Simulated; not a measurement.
# Cu4La2, a composed functional: a self-consistent calculation at fixed positions

Program: an electronic-structure code (development build), plane waves with its own PAW datasets. The cell is strained, with displaced atoms. It was generated, and needn't be a real material.

## Input

Lengths are in Å, energies in eV and positions fractional. Keys for the starting density, mixing and convergence are left out.

```yaml
crystal:
  lattice:
    - [4.295652, 0.213307, -0.031757]
    - [-1.990915, 3.617754, 3.801358]
    - [1.935279, -3.525114, 3.678014]
  atoms:
    - { symbol: Cu, position: [0.312513, 0.079244, 0.38122] }
    - { symbol: Cu, position: [0.298939, 0.574174, 0.944045] }
    - { symbol: Cu, position: [0.665815, 0.418847, 0.074278] }
    - { symbol: Cu, position: [0.660293, 0.922136, 0.555396] }
    - { symbol: La, position: [0.039196, 0.992792, 0.98732] }
    - { symbol: La, position: [0.005297, 0.506194, 0.502776] }
kpoints:
  mp_grid: { grid: [3, 2, 2], shift: [0, 0, 0] }
magnetization:
  spin_polarized: false
scf:
  occupations: { method: cold, width: 0.0106 }
hamiltonian:
  pseudopotentials: { kind: paw }
  xc:
    exchange: pbe
    correlation: pbe
    exx: { coeff: 0.326, omega: 0.326 }
basis:
  ecutwfc: 420
```

## Result

The hybrid ran on the mesh above. Its free energy and density were then corrected to a 5×4×4 mesh, by adding the change that a PBE run showed between the two meshes.

- Free energy: -39007.9925 eV per cell, -6501.3321 eV per atom (its zero depends on the PAW datasets)
- Valence electrons: 98
- k-points at the start of the run: 8
- Spin: not polarised

Electrons near each atom are the smooth valence density's integral over a sphere (radii in Å: Cu 1.40, La 1.40). The spheres may overlap, only waves up to 11 Å⁻¹ are summed, and the values aren't ionic charges.

| Atom | Electrons |
|---|---|
| Cu 1 | 18.73 |
| Cu 2 | 18.71 |
| Cu 3 | 18.71 |
| Cu 4 | 18.64 |
| La 5 | 8.25 |
| La 6 | 8.22 |

Long-wave Fourier components of the smooth valence density, as its integral over the cell times exp(-iG·r), in electrons:

| h k l | d, Å | Re | Im |
|---|---|---|---|
| 0 1 0 | 5.302 | -0.08 | -0.15 |
| 0 0 1 | 5.167 | 2.71 | -6.96 |
| 1 0 0 | 3.867 | -16.6 | -4.29 |
| 1 -1 0 | 3.741 | -1.95 | -1.72 |
| 0 1 1 | 3.738 | -52.1 | -4.67 |
| 1 0 1 | 3.687 | -2.47 | -1.24 |
| 0 1 -1 | 3.663 | -24.8 | 1.37 |
| 1 -1 1 | 3.544 | -20.4 | -6.37 |
| 1 1 0 | 2.738 | -1.28 | 0.60 |
| 1 0 -1 | 2.720 | 3.32 | -7.14 |
| 1 -1 -1 | 2.690 | 29.3 | -1.27 |
| 1 1 1 | 2.686 | 30.5 | 3.49 |
| 0 2 0 | 2.651 | 36.8 | 0.60 |
| 1 -2 0 | 2.607 | 33.6 | 1.39 |

This state isn't known to be the ground state.
